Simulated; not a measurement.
# Ho2O2Br2, LDA: a self-consistent calculation at fixed positions

Program: an electronic-structure code (development build), plane waves with its own PAW datasets. The cell is a known structure type with other elements put in, at an estimated volume. It was generated, and needn't be a real material.

## Input

Lengths are in Å, energies in eV and positions fractional. Keys for the starting density, mixing and convergence are left out.

```yaml
crystal:
  lattice:
    - [3.96135, 0.0, 0.0]
    - [0.0, 3.96135, 0.0]
    - [0.0, 0.0, 6.717913]
  atoms:
    - { symbol: Ho, position: [0.0, 0.5, 0.17] }
    - { symbol: Ho, position: [0.5, 0.0, 0.83] }
    - { symbol: O, position: [0.0, 0.0, 0.0] }
    - { symbol: O, position: [0.5, 0.5, 0.0] }
    - { symbol: Br, position: [0.0, 0.5, 0.63] }
    - { symbol: Br, position: [0.5, 0.0, 0.37] }
kpoints:
  mp_grid: { grid: [5, 5, 3], shift: [0.0, 0.0, 0.0] }
magnetization:
  spin_polarized: false
scf:
  occupations: { method: fermi_dirac }
  lower_state_search: "off"
hamiltonian:
  pseudopotentials: { kind: paw }
  xc: lda
basis:
  ecutwfc: 420
```

## Result

- Free energy: -28704.2462 eV per cell, -4784.0410 eV per atom (its zero depends on the PAW datasets)
- Energy extrapolated to zero smearing: -28703.5826 eV per cell
- Valence electrons: 68
- k-points at the start of the run: 12
- Spin: not polarised

Electrons near each atom are the smooth valence density's integral over a sphere (radii in Å: Ho 1.40, O 0.95, Br 1.40). The spheres may overlap, only waves up to 11 Å⁻¹ are summed, and the values aren't ionic charges.

| Atom | Electrons |
|---|---|
| Ho 1 | 18.99 |
| Ho 2 | 18.99 |
| O 3 | 5.64 |
| O 4 | 5.64 |
| Br 5 | 6.14 |
| Br 6 | 6.14 |

Long-wave Fourier components of the smooth valence density, as its integral over the cell times exp(-iG·r), in electrons:

| h k l | d, Å | Re | Im |
|---|---|---|---|
| 0 0 1 | 6.718 | 21.5 | 0.00 |
| 0 1 1 | 3.412 | 0.00 | 20.5 |
| 0 1 -1 | 3.412 | 0.00 | -20.5 |
| 1 0 1 | 3.412 | 0.00 | -20.5 |
| 1 0 -1 | 3.412 | 0.00 | 20.5 |
| 0 0 2 | 3.359 | -6.35 | 0.00 |
| 1 1 0 | 2.801 | -22.2 | 0.00 |
| 1 -1 0 | 2.801 | -22.2 | 0.00 |
| 1 1 1 | 2.585 | -0.74 | 0.00 |
| 1 1 -1 | 2.585 | -0.74 | 0.00 |
| 1 -1 1 | 2.585 | -0.74 | 0.00 |
| 1 -1 -1 | 2.585 | -0.74 | 0.00 |
| 0 1 2 | 2.562 | 0.00 | 24.3 |
| 0 1 -2 | 2.562 | 0.00 | -24.3 |

This state isn't known to be the ground state.
